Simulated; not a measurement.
# Ni2O8Cr4, a composed functional: a self-consistent calculation at fixed positions

Program: an electronic-structure code (development build), plane waves with its own PAW datasets. The cell is strained, with displaced atoms. It was generated, and needn't be a real material.

## Input

Lengths are in Å, energies in eV and positions fractional. Keys for the starting density, mixing and convergence are left out.

```yaml
crystal:
  lattice:
    - [-0.043009, 5.863042, 0.008155]
    - [5.784986, -0.043009, 0.00911]
    - [2.864267, 2.903999, -4.239315]
  atoms:
    - { symbol: Ni, position: [0.993679, 0.998278, 0.014208] }
    - { symbol: Ni, position: [0.744085, 0.252098, 0.509954] }
    - { symbol: O, position: [0.626647, 0.39269, 0.218163] }
    - { symbol: O, position: [0.141421, 0.400304, 0.708516] }
    - { symbol: O, position: [0.152957, 0.373957, 0.227554] }
    - { symbol: O, position: [0.14218, 0.876648, 0.712082] }
    - { symbol: O, position: [0.109236, 0.841865, 0.293025] }
    - { symbol: O, position: [0.601483, 0.376925, 0.779439] }
    - { symbol: O, position: [0.602038, 0.861833, 0.285948] }
    - { symbol: O, position: [0.608476, 0.837255, 0.783309] }
    - { symbol: Cr, position: [0.870004, 0.622095, 0.758984] }
    - { symbol: Cr, position: [0.378531, 0.621436, 0.258423] }
    - { symbol: Cr, position: [0.375839, 0.622044, 0.756107] }
    - { symbol: Cr, position: [0.380104, 0.129833, 0.246636] }
kpoints:
  mp_grid: { grid: [4, 4, 4], shift: [0.5, 0.5, 0.5] }
magnetization:
  spin_polarized: false
scf:
  occupations: { method: fermi_dirac, width: 0.014 }
  lower_state_search: "off"
hamiltonian:
  pseudopotentials: { kind: paw }
  xc: { exchange: pbe, correlation: lda }
basis:
  ecutwfc: 420
```

## Result

- Free energy: -29954.3511 eV per cell, -2139.5965 eV per atom (its zero depends on the PAW datasets)
- Energy extrapolated to zero smearing: -29954.3463 eV per cell
- Valence electrons: 140
- k-points at the start of the run: 32
- Spin: not polarised

Electrons near each atom are the smooth valence density's integral over a sphere (radii in Å: Ni 1.38, O 0.95, Cr 1.40). The spheres may overlap, only waves up to 11 Å⁻¹ are summed, and the values aren't ionic charges.

| Atom | Electrons |
|---|---|
| Ni 1 | 17.96 |
| Ni 2 | 17.87 |
| O 3 | 5.76 |
| O 4 | 5.74 |
| O 5 | 5.73 |
| O 6 | 5.73 |
| O 7 | 5.73 |
| O 8 | 5.77 |
| O 9 | 5.75 |
| O 10 | 5.75 |
| Cr 11 | 14.10 |
| Cr 12 | 14.05 |
| Cr 13 | 14.06 |
| Cr 14 | 14.04 |

Long-wave Fourier components of the smooth valence density, as the integral over the cell of the density times exp(-iG·r), in electrons:

| h k l | d, Å | Re | Im |
|---|---|---|---|
| 1 0 0 | 4.832 | -4.45 | -1.74 |
| 1 0 1 | 4.819 | -3.31 | 3.04 |
| 0 1 0 | 4.788 | -4.60 | 2.85 |
| 0 1 1 | 4.774 | -2.66 | -4.52 |
| 0 0 1 | 4.248 | -0.67 | -0.48 |
| 1 -1 0 | 4.148 | 2.19 | -0.34 |
| 1 1 1 | 4.088 | 1.12 | 0.02 |
| 1 -1 1 | 2.968 | 27.8 | -1.85 |
| 1 -1 -1 | 2.967 | 27.6 | 2.13 |
| 1 1 0 | 2.952 | 27.2 | 1.55 |
| 1 1 2 | 2.939 | 27.1 | -2.70 |
| 2 0 1 | 2.931 | 26.9 | 0.13 |
| 0 2 1 | 2.892 | 26.8 | -1.82 |
| 1 0 -1 | 2.553 | 22.1 | -18.9 |

This state isn't known to be the ground state. Spin polarisation was switched off, and a magnetic state may lie much lower.
